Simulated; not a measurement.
# RuMn3N, r2SCAN0: a self-consistent calculation at fixed positions

Program: an electronic-structure code (development build), plane waves with its own PAW datasets. The cell is a known structure type with other elements put in, at an estimated volume. It was generated, and needn't be a real material.

## Input

Lengths are in Å, energies in eV and positions fractional. Keys for the starting density, mixing and convergence are left out.

```yaml
crystal:
  lattice:
    - [3.875, 0.0, 0.0]
    - [0.0, 3.875, 0.0]
    - [0.0, 0.0, 3.875]
  atoms:
    - { symbol: Ru, position: [0.0, 0.0, 0.0] }
    - { symbol: Mn, position: [0.0, 0.5, 0.5] }
    - { symbol: Mn, position: [0.5, 0.0, 0.5] }
    - { symbol: Mn, position: [0.5, 0.5, 0.0] }
    - { symbol: "N", position: [0.5, 0.5, 0.5] }
kpoints:
  mp_grid: { grid: [3, 3, 3], shift: [0, 0, 0] }
magnetization:
  spin_polarized: false
scf:
  occupations: { method: fermi_dirac }
hamiltonian:
  pseudopotentials: { kind: paw }
  xc: r2scan0
basis:
  ecutwfc: 500
```

## Result

The hybrid ran on the mesh above. Its free energy and density were then corrected to a 5×5×5 mesh, by adding the change that an r2SCAN run showed between the two meshes.

- Free energy: -17972.1000 eV per cell, -3594.4200 eV per atom (its zero depends on the PAW datasets)
- Valence electrons: 66
- k-points at the start of the run: 4
- Spin: not polarised

Electrons near each atom are the smooth valence density's integral over a sphere (radii in Å: Ru 1.40, Mn 1.40, N 1.02). The spheres may overlap, only waves up to 11 Å⁻¹ are summed, and the values aren't ionic charges.

| Atom | Electrons |
|---|---|
| Ru 1 | 15.00 |
| Mn 2 | 15.08 |
| Mn 3 | 15.08 |
| Mn 4 | 15.08 |
| N 5 | 5.23 |

Long-wave Fourier components of the smooth valence density, as its integral over the cell times exp(-iG·r), in electrons:

| h k l | d, Å | Re | Im |
|---|---|---|---|
| 0 0 1 | 3.875 | -4.08 | 0.00 |
| 0 1 0 | 3.875 | -4.08 | 0.00 |
| 1 0 0 | 3.875 | -4.08 | 0.00 |
| 0 1 1 | 2.740 | 2.06 | 0.00 |
| 0 1 -1 | 2.740 | 2.06 | 0.00 |
| 1 0 1 | 2.740 | 2.06 | 0.00 |
| 1 0 -1 | 2.740 | 2.06 | 0.00 |
| 1 1 0 | 2.740 | 2.06 | 0.00 |
| 1 -1 0 | 2.740 | 2.06 | 0.00 |
| 1 1 1 | 2.237 | 29.2 | 0.00 |
| 1 1 -1 | 2.237 | 29.2 | 0.00 |
| 1 -1 1 | 2.237 | 29.2 | 0.00 |
| 1 -1 -1 | 2.237 | 29.2 | 0.00 |
| 0 0 2 | 1.938 | 28.8 | 0.00 |

This state isn't known to be the ground state.
